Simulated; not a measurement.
# Ga2Ge2Li2, PBE with spin-orbit coupling: a self-consistent calculation at fixed positions

Program: an electronic-structure code (development build), plane waves with its own PAW datasets. The cell is a known structure type with other elements put in, at an estimated volume, with no exact symmetry. It was generated, and needn't be a real material.

## Input

Lengths are in Å, energies in eV and positions fractional. Keys for the starting density, mixing and convergence are left out.

```yaml
crystal:
  lattice:
    - [4.25104717, 0.00034207, -0.00391302]
    - [-2.12522668, 3.67350109, 0.00632885]
    - [-0.00635727, 0.00820365, 6.91767089]
  atoms:
    - { symbol: Ga, position: [0.343184, 0.670653, 0.061457] }
    - { symbol: Ga, position: [0.66697, 0.357488, 0.554226] }
    - { symbol: Ge, position: [0.32372, 0.678766, 0.441105] }
    - { symbol: Ge, position: [0.65387, 0.345221, 0.941682] }
    - { symbol: Li, position: [0.989495, 0.986647, 0.258628] }
    - { symbol: Li, position: [0.004307, 0.012942, 0.763589] }
kpoints:
  mp_grid: { grid: [5, 5, 3], shift: [0.0, 0.5, 0.5] }
magnetization:
  noncollinear: true
  spin_orbit: true
scf:
  occupations: { method: fermi_dirac }
hamiltonian:
  pseudopotentials: { kind: paw_fr }
  xc: pbe
basis:
  ecutwfc: 420
```

## Result

- Free energy: -16567.3619 eV per cell, -2761.2270 eV per atom (its zero depends on the PAW datasets)
- Energy extrapolated to zero smearing: -16567.3542 eV per cell
- Valence electrons: 60
- k-points at the start of the run: 38
- Spin: spinor wavefunctions, with every site's spin moment under 0.01 μB

Electrons near each atom are the smooth valence density's integral over a sphere (radii in Å: Ga 1.40, Ge 1.40, Li 1.40). The spheres may overlap, only waves up to 11 Å⁻¹ are summed, and the values aren't ionic charges.

| Atom | Electrons |
|---|---|
| Ga 1 | 12.15 |
| Ga 2 | 12.14 |
| Ge 3 | 13.09 |
| Ge 4 | 13.06 |
| Li 5 | 2.61 |
| Li 6 | 2.59 |

Long-wave Fourier components of the smooth valence density, as the integral over the cell of the density times exp(-iG·r), in electrons:

| h k l | d, Å | Re | Im |
|---|---|---|---|
| 0 0 1 | 6.918 | -0.09 | -0.56 |
| 1 0 0 | 3.680 | -17.5 | -0.36 |
| 1 -1 0 | 3.679 | -14.8 | -1.96 |
| 0 1 0 | 3.674 | -17.8 | 1.81 |
| 0 0 2 | 3.459 | 26.2 | 1.67 |
| 1 -1 -1 | 3.252 | -10.7 | -1.67 |
| 1 0 -1 | 3.249 | 10.3 | 1.21 |
| 1 0 1 | 3.248 | -13.3 | 1.14 |
| 0 1 1 | 3.248 | 12.4 | -2.43 |
| 1 -1 1 | 3.245 | 13.8 | 1.23 |
| 0 1 -1 | 3.241 | -12.0 | -0.94 |
| 1 -1 -2 | 2.524 | -15.6 | -1.09 |
| 0 1 2 | 2.521 | -15.9 | 1.26 |
| 1 0 -2 | 2.521 | -16.3 | -0.15 |

This state isn't known to be the ground state.
